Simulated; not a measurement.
# Ag5Te4Rb2, r2SCAN: a self-consistent calculation at fixed positions

Program: an electronic-structure code (development build), plane waves with its own PAW datasets. The cell is a crystal's, with a point defect. It was generated, and needn't be a real material.

## Input

Lengths are in Å, energies in eV and positions fractional. Keys for the starting density, mixing and convergence are left out.

```yaml
crystal:
  lattice:
    - [-0.002835, 4.473167, -0.001337]
    - [8.48822, -2.241971, 0.01072]
    - [3.460262, 0.00024, -8.154812]
  atoms:
    - { symbol: Ag, position: [0.667434, 0.396847, 0.531061] }
    - { symbol: Ag, position: [0.260438, 0.60916, 0.482562] }
    - { symbol: Te, position: [0.510241, 0.041486, 0.758652] }
    - { symbol: Te, position: [0.495078, 0.960473, 0.234489] }
    - { symbol: Te, position: [0.210162, 0.399615, 0.293433] }
    - { symbol: Te, position: [0.756976, 0.555436, 0.756376] }
    - { symbol: Ag, position: [0.918617, 0.852713, 0.428008] }
    - { symbol: Rb, position: [0.150652, 0.25014, 0.967064] }
    - { symbol: Rb, position: [0.850111, 0.722581, 0.045851] }
    - { symbol: Ag, position: [0.620134, 0.196059, 0.368942] }
    - { symbol: Ag, position: [0.413081, 0.831841, 0.641737] }
kpoints:
  mp_grid: { grid: [4, 3, 3], shift: [0.0, 0.5, 0.0] }
magnetization:
  spin_polarized: false
scf:
  occupations: { method: gaussian, width: 0.0318 }
  lower_state_search: "off"
hamiltonian:
  pseudopotentials: { kind: paw }
  xc: r2scan
basis:
  ecutwfc: 500
```

## Result

- Free energy: -72558.8571 eV per cell, -6596.2597 eV per atom (its zero depends on the PAW datasets)
- Energy extrapolated to zero smearing: -72558.8546 eV per cell
- Valence electrons: 177
- k-points at the start of the run: 19
- Spin: not polarised

Electrons near each atom are the smooth valence density's integral over a sphere (radii in Å: Ag 1.40, Te 1.40, Rb 1.40). The spheres may overlap, only waves up to 11 Å⁻¹ are summed, and the values aren't ionic charges.

| Atom | Electrons |
|---|---|
| Ag 1 | 18.09 |
| Ag 2 | 18.06 |
| Te 3 | 14.23 |
| Te 4 | 14.21 |
| Te 5 | 14.17 |
| Te 6 | 14.13 |
| Ag 7 | 18.08 |
| Rb 8 | 7.50 |
| Rb 9 | 7.48 |
| Ag 10 | 18.14 |
| Ag 11 | 18.22 |

Long-wave Fourier components of the smooth valence density, as its integral over the cell times exp(-iG·r), in electrons:

| h k l | d, Å | Re | Im |
|---|---|---|---|
| 0 0 1 | 8.159 | -60.6 | -5.48 |
| 0 1 0 | 7.816 | -1.10 | 9.46 |
| 0 1 1 | 7.222 | -5.00 | -14.5 |
| 0 1 -1 | 4.789 | 26.1 | -3.66 |
| 0 1 2 | 4.384 | -1.46 | 9.12 |
| 1 -1 0 | 4.302 | -30.5 | -9.26 |
| 1 0 0 | 4.299 | -33.2 | 8.78 |
| 0 2 1 | 4.223 | 14.3 | -8.56 |
| 0 0 2 | 4.080 | -1.52 | 14.9 |
| 1 -1 -1 | 3.985 | 5.47 | 10.7 |
| 1 0 1 | 3.984 | 6.93 | -14.6 |
| 0 2 0 | 3.908 | 5.43 | 18.7 |
| 1 -1 1 | 3.648 | 33.9 | -2.45 |
| 1 0 -1 | 3.645 | 22.9 | 7.82 |

This state isn't known to be the ground state.
